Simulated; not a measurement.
# CsSnF6, a composed functional: a self-consistent calculation at fixed positions

Program: an electronic-structure code (development build), plane waves with its own PAW datasets. The cell is a known structure type with other elements put in, at an estimated volume. It was generated, and needn't be a real material.

## Input

Lengths are in Å, energies in eV and positions fractional. Keys for the starting density, mixing and convergence are left out.

```yaml
crystal:
  lattice:
    - [3.946279, 2.278387, 2.749684]
    - [-3.946279, 2.278387, 2.749684]
    - [0.0, -4.556774, 2.749684]
  atoms:
    - { symbol: Cs, position: [0.5, 0.5, 0.5] }
    - { symbol: Sn, position: [0.0, 0.0, 0.0] }
    - { symbol: F, position: [0.1993, 0.2839, 0.9179] }
    - { symbol: F, position: [0.9179, 0.1993, 0.2839] }
    - { symbol: F, position: [0.2839, 0.9179, 0.1993] }
    - { symbol: F, position: [0.8007, 0.7161, 0.0821] }
    - { symbol: F, position: [0.0821, 0.8007, 0.7161] }
    - { symbol: F, position: [0.7161, 0.0821, 0.8007] }
kpoints:
  mp_grid: { grid: [4, 4, 4], shift: [0.5, 0.5, 0.5] }
magnetization:
  spin_polarized: false
scf:
  occupations: { method: fermi_dirac, width: 0.0136 }
  lower_state_search: "off"
hamiltonian:
  pseudopotentials: { kind: paw }
  xc: { exchange: r2scan, correlation: pbe }
basis:
  ecutwfc: 500
```

## Result

- Free energy: -16583.5967 eV per cell, -2072.9496 eV per atom (its zero depends on the PAW datasets)
- Energy extrapolated to zero smearing: -16583.5867 eV per cell
- Valence electrons: 65
- k-points at the start of the run: 12
- Spin: not polarised

Electrons near each atom are the smooth valence density's integral over a sphere (radii in Å: Cs 1.40, Sn 1.40, F 0.96). The spheres may overlap, only waves up to 11 Å⁻¹ are summed, and the values aren't ionic charges.

| Atom | Electrons |
|---|---|
| Cs 1 | 6.69 |
| Sn 2 | 13.88 |
| F 3 | 6.75 |
| F 4 | 6.75 |
| F 5 | 6.75 |
| F 6 | 6.75 |
| F 7 | 6.75 |
| F 8 | 6.75 |

Long-wave Fourier components of the smooth valence density, as its integral over the cell times exp(-iG·r), in electrons:

| h k l | d, Å | Re | Im |
|---|---|---|---|
| 0 0 1 | 5.263 | 17.7 | 0.00 |
| 0 1 0 | 5.263 | 17.7 | 0.00 |
| 1 0 0 | 5.263 | 17.7 | 0.00 |
| 0 1 -1 | 3.946 | 14.2 | 0.00 |
| 1 0 -1 | 3.946 | 14.2 | 0.00 |
| 1 -1 0 | 3.946 | 14.2 | 0.00 |
| 1 0 1 | 3.531 | 13.5 | 0.00 |
| 0 1 1 | 3.531 | 13.5 | 0.00 |
| 1 1 0 | 3.531 | 13.5 | 0.00 |
| 1 -1 1 | 3.157 | 11.6 | 0.00 |
| 1 1 -1 | 3.157 | 11.6 | 0.00 |
| 1 -1 -1 | 3.157 | 11.6 | 0.00 |
| 1 1 1 | 2.750 | -20.4 | 0.00 |
| 0 0 2 | 2.632 | -2.80 | 0.00 |

This state isn't known to be the ground state.
